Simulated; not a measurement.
# H3TbEu, r2SCAN +U: a self-consistent calculation at fixed positions

Program: an electronic-structure code (development build), plane waves with its own PAW datasets. The cell is a known structure type with other elements put in, at an estimated volume. It was generated, and needn't be a real material.

## Input

Lengths are in Å, energies in eV and positions fractional. Keys for the starting density, mixing and convergence are left out.

```yaml
crystal:
  lattice:
    - [4.02285813, 0.0, 0.0]
    - [0.0, 4.02285813, 0.0]
    - [0.0, 0.0, 4.02285813]
  atoms:
    - { symbol: H, position: [0.5, 0.0, 0.0] }
    - { symbol: H, position: [0.0, 0.5, 0.0] }
    - { symbol: H, position: [0.0, 0.0, 0.5] }
    - { symbol: Tb, position: [0.0, 0.0, 0.0], spin: 6.0 }
    - { symbol: Eu, position: [0.5, 0.5, 0.5], spin: -7.0 }
kpoints:
  mp_grid: { grid: [5, 5, 5], shift: [0.5, 0.5, 0.5] }
magnetization:
  spin_polarized: true
scf:
  occupations: { method: fermi_dirac }
hamiltonian:
  pseudopotentials: { kind: paw }
  xc: r2scan
  hubbard:
    projectors: all-electron-ortho-atomic
    sites:
      - { species: Eu, l: f, u: 4.52, j: 0.49 }
      - { species: Tb, l: f, u: 5.68, j: 0.86 }
basis:
  ecutwfc: 500
```

## Result

- Free energy: -18786.2693 eV per cell, -3757.2539 eV per atom (its zero depends on the PAW datasets)
- Energy extrapolated to zero smearing: -18786.2415 eV per cell
- Valence electrons: 39
- k-points at the start of the run: 63 (the crystal's symmetry wasn't imposed)
- Spin: collinear
- Total spin moment of the cell: about -7.8 μB

Electrons near each atom are the smooth valence density's integral over a sphere (radii in Å: H 0.66, Tb 1.40, Eu 1.40). The spheres may overlap, only waves up to 11 Å⁻¹ are summed, and the values aren't ionic charges. The spin moments are the program's own, from other spheres that don't overlap.

| Atom | Electrons | Spin moment, μB |
|---|---|---|
| H 1 | 0.72 | 0.01 |
| H 2 | 0.72 | 0.01 |
| H 3 | 0.72 | 0.01 |
| Tb 4 | 17.03 | -0.05 |
| Eu 5 | 14.89 | -6.97 |

Long-wave Fourier components of the smooth valence density, as its integral over the cell times exp(-iG·r), in electrons:

| h k l | d, Å | Re | Im |
|---|---|---|---|
| 0 0 1 | 4.023 | 2.75 | 0.00 |
| 0 1 0 | 4.023 | 2.75 | 0.00 |
| 1 0 0 | 4.023 | 2.75 | 0.00 |
| 0 1 1 | 2.845 | 19.6 | 0.00 |
| 0 1 -1 | 2.845 | 19.6 | 0.00 |
| 1 0 1 | 2.845 | 19.6 | 0.00 |
| 1 0 -1 | 2.845 | 19.6 | 0.00 |
| 1 1 0 | 2.845 | 19.6 | 0.00 |
| 1 -1 0 | 2.845 | 19.6 | 0.00 |
| 1 1 1 | 2.323 | -0.24 | 0.00 |
| 1 1 -1 | 2.323 | -0.24 | 0.00 |
| 1 -1 1 | 2.323 | -0.24 | 0.00 |
| 1 -1 -1 | 2.323 | -0.23 | 0.00 |
| 0 0 2 | 2.011 | 15.4 | 0.00 |

This state isn't known to be the ground state. An open f shell has many self-consistent states, and a run often ends in a higher one.
